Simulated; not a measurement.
# CdO, r2SCANh: a self-consistent calculation at fixed positions

Program: an electronic-structure code (development build), plane waves with its own PAW datasets. The cell is strained, with displaced atoms. It was generated, and needn't be a real material.

## Input

Lengths are in Å, energies in eV and positions fractional. Keys for the starting density, mixing and convergence are left out.

```yaml
crystal:
  lattice:
    - [-0.034192, 2.287678, 2.418733]
    - [2.35366, -0.034109, 2.41865]
    - [2.360408, 2.294344, -0.040857]
  atoms:
    - { symbol: Cd, position: [0.994017, 0.990013, 0.017227] }
    - { symbol: O, position: [0.472473, 0.455068, 0.499578] }
kpoints:
  mp_grid: { grid: [4, 4, 4], shift: [0, 0, 0] }
magnetization:
  spin_polarized: false
scf:
  occupations: { method: methfessel_paxton, width: 0.0177 }
hamiltonian:
  pseudopotentials: { kind: paw }
  xc: r2scanh
basis:
  ecutwfc: 500
```

## Result

The hybrid ran on the mesh above. Its free energy and density were then corrected to a 7×6×6 mesh, by adding the change that an r2SCAN run showed between the two meshes.

- Free energy: -8836.2763 eV per cell, -4418.1382 eV per atom (its zero depends on the PAW datasets)
- Valence electrons: 26
- k-points at the start of the run: 36
- Spin: not polarised

Electrons near each atom are the smooth valence density's integral over a sphere (radii in Å: Cd 1.40, O 0.95). The spheres may overlap, only waves up to 11 Å⁻¹ are summed, and the values aren't ionic charges.

| Atom | Electrons |
|---|---|
| Cd 1 | 18.68 |
| O 2 | 5.65 |

Long-wave Fourier components of the smooth valence density, as the integral over the cell of the density times exp(-iG·r), in electrons:

| h k l | d, Å | Re | Im |
|---|---|---|---|
| 0 0 1 | 2.759 | 8.35 | -1.38 |
| 0 1 0 | 2.750 | 8.57 | -0.39 |
| 1 0 0 | 2.749 | 8.47 | -0.26 |
| 1 1 1 | 2.697 | 8.74 | -1.95 |
| 1 1 0 | 2.439 | 14.9 | 2.84 |
| 0 1 1 | 2.374 | 14.8 | 0.54 |
| 1 0 1 | 2.308 | 14.5 | -0.14 |
| 1 0 -1 | 1.716 | 9.75 | 1.49 |
| 0 1 -1 | 1.691 | 9.43 | 1.87 |
| 1 2 1 | 1.687 | 8.98 | 1.91 |
| 1 -1 0 | 1.665 | 9.35 | -0.42 |
| 2 1 1 | 1.662 | 8.91 | 1.49 |
| 1 1 2 | 1.645 | 8.90 | 0.14 |
| 1 1 -1 | 1.472 | 4.09 | 0.45 |

This state isn't known to be the ground state.
